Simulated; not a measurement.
# SnS4Na3, a composed functional: a self-consistent calculation at fixed positions

Program: an electronic-structure code (development build), plane waves with its own PAW datasets. The cell is a known structure type with other elements put in, then strained and with its atoms displaced. It was generated, and needn't be a real material.

## Input

Lengths are in Å, energies in eV and positions fractional. Keys for the starting density, mixing and convergence are left out.

```yaml
crystal:
  lattice:
    - [-3.704174, 3.711341, 3.686211]
    - [3.703369, -3.705799, 3.679864]
    - [3.691172, 3.692797, -3.680669]
  atoms:
    - { symbol: Sn, position: [0.015818, 0.005891, 0.017789] }
    - { symbol: S, position: [0.392441, 0.384906, 0.38486] }
    - { symbol: S, position: [0.629031, 0.000525, 0.99956] }
    - { symbol: S, position: [0.017448, 0.012968, 0.640055] }
    - { symbol: S, position: [0.004044, 0.611776, 0.005474] }
    - { symbol: Na, position: [0.991761, 0.491341, 0.491925] }
    - { symbol: Na, position: [0.491214, 0.016489, 0.491223] }
    - { symbol: Na, position: [0.489829, 0.486559, 0.991263] }
kpoints:
  mp_grid: { grid: [4, 4, 4], shift: [0.5, 0.0, 0.0] }
magnetization:
  spin_polarized: false
scf:
  occupations: { method: fermi_dirac }
  lower_state_search: "off"
hamiltonian:
  pseudopotentials: { kind: paw }
  xc: { exchange: { pbe: 0.33, b88: 0.67 }, correlation: lda }
basis:
  ecutwfc: 420
```

## Result

- Free energy: -14283.9838 eV per cell, -1785.4980 eV per atom (its zero depends on the PAW datasets)
- Energy extrapolated to zero smearing: -14283.8763 eV per cell
- Valence electrons: 65
- k-points at the start of the run: 32
- Spin: not polarised

Electrons near each atom are the smooth valence density's integral over a sphere (radii in Å: Sn 1.40, S 1.32, Na 1.40). The spheres may overlap, only waves up to 11 Å⁻¹ are summed, and the values aren't ionic charges.

| Atom | Electrons |
|---|---|
| Sn 1 | 12.37 |
| S 2 | 5.30 |
| S 3 | 5.26 |
| S 4 | 5.27 |
| S 5 | 5.25 |
| Na 6 | 8.16 |
| Na 7 | 8.17 |
| Na 8 | 8.18 |

Long-wave Fourier components of the smooth valence density, as its integral over the cell times exp(-iG·r), in electrons:

| h k l | d, Å | Re | Im |
|---|---|---|---|
| 1 -1 0 | 5.241 | 5.97 | -1.99 |
| 1 0 0 | 5.226 | 5.80 | -1.82 |
| 0 0 1 | 5.223 | 6.21 | -1.29 |
| 1 0 -1 | 5.219 | 6.18 | 0.02 |
| 0 1 -1 | 5.218 | 5.88 | 1.38 |
| 0 1 0 | 5.218 | 5.64 | -2.79 |
| 1 -1 1 | 3.702 | 20.2 | 1.53 |
| 1 -1 -1 | 3.697 | 20.7 | 0.34 |
| 1 1 -1 | 3.683 | 20.0 | 0.48 |
| 2 -1 0 | 3.025 | -0.58 | -6.96 |
| 2 -1 -1 | 3.022 | 0.00 | -8.03 |
| 1 -2 1 | 3.021 | 0.66 | 7.90 |
| 1 -2 0 | 3.020 | 1.13 | 5.14 |
| 1 0 1 | 3.017 | 1.14 | 4.38 |

This state isn't known to be the ground state.
